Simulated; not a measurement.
# H6Pb2NMg, PBE: a self-consistent calculation at fixed positions

Program: an electronic-structure code (development build), plane waves with its own PAW datasets. The cell is a known structure type with other elements put in, at an estimated volume. It was generated, and needn't be a real material.

## Input

Lengths are in Å, energies in eV and positions fractional. Keys for the starting density, mixing and convergence are left out.

```yaml
crystal:
  lattice:
    - [0.0, 3.71914, 3.71914]
    - [3.71914, 0.0, 3.71914]
    - [3.71914, 3.71914, 0.0]
  atoms:
    - { symbol: H, position: [0.7392, 0.2608, 0.2608] }
    - { symbol: H, position: [0.2608, 0.7392, 0.2608] }
    - { symbol: H, position: [0.2608, 0.7392, 0.7392] }
    - { symbol: H, position: [0.7392, 0.2608, 0.7392] }
    - { symbol: H, position: [0.2608, 0.2608, 0.7392] }
    - { symbol: H, position: [0.7392, 0.7392, 0.2608] }
    - { symbol: Pb, position: [0.25, 0.25, 0.25] }
    - { symbol: Pb, position: [0.75, 0.75, 0.75] }
    - { symbol: "N", position: [0.5, 0.5, 0.5] }
    - { symbol: Mg, position: [0.0, 0.0, 0.0] }
kpoints:
  mp_grid: { grid: [4, 4, 4], shift: [0.0, 0.0, 0.0] }
magnetization:
  spin_polarized: false
scf:
  occupations: { method: fermi_dirac, width: 0.0244 }
  lower_state_search: "off"
hamiltonian:
  pseudopotentials: { kind: paw }
  xc: pbe
basis:
  ecutwfc: 420
```

## Result

- Free energy: -26207.6912 eV per cell, -2620.7691 eV per atom (its zero depends on the PAW datasets)
- Energy extrapolated to zero smearing: -26207.6847 eV per cell
- Valence electrons: 49
- k-points at the start of the run: 8
- Spin: not polarised

Electrons near each atom are the smooth valence density's integral over a sphere (radii in Å: H 0.66, Pb 1.40, N 1.02, Mg 1.40). The spheres may overlap, only waves up to 11 Å⁻¹ are summed, and the values aren't ionic charges.

| Atom | Electrons |
|---|---|
| H 1 | 0.58 |
| H 2 | 0.58 |
| H 3 | 0.58 |
| H 4 | 0.58 |
| H 5 | 0.58 |
| H 6 | 0.58 |
| Pb 7 | 11.90 |
| Pb 8 | 11.90 |
| N 9 | 4.36 |
| Mg 10 | 9.34 |

Long-wave Fourier components of the smooth valence density, as its integral over the cell times exp(-iG·r), in electrons:

| h k l | d, Å | Re | Im |
|---|---|---|---|
| 0 0 1 | 4.295 | 3.78 | 0.00 |
| 0 1 0 | 4.295 | 3.78 | 0.00 |
| 1 0 0 | 4.295 | 3.78 | 0.00 |
| 1 1 1 | 4.295 | 3.78 | 0.00 |
| 0 1 1 | 3.719 | -4.81 | 0.00 |
| 1 0 1 | 3.719 | -4.81 | 0.00 |
| 1 1 0 | 3.719 | -4.81 | 0.00 |
| 0 1 -1 | 2.630 | 21.2 | 0.00 |
| 1 0 -1 | 2.630 | 21.2 | 0.00 |
| 1 1 2 | 2.630 | 21.2 | 0.00 |
| 1 2 1 | 2.630 | 21.2 | 0.00 |
| 1 -1 0 | 2.630 | 21.2 | 0.00 |
| 2 1 1 | 2.630 | 21.2 | 0.00 |
| 0 1 2 | 2.243 | 3.83 | 0.00 |

This state isn't known to be the ground state.
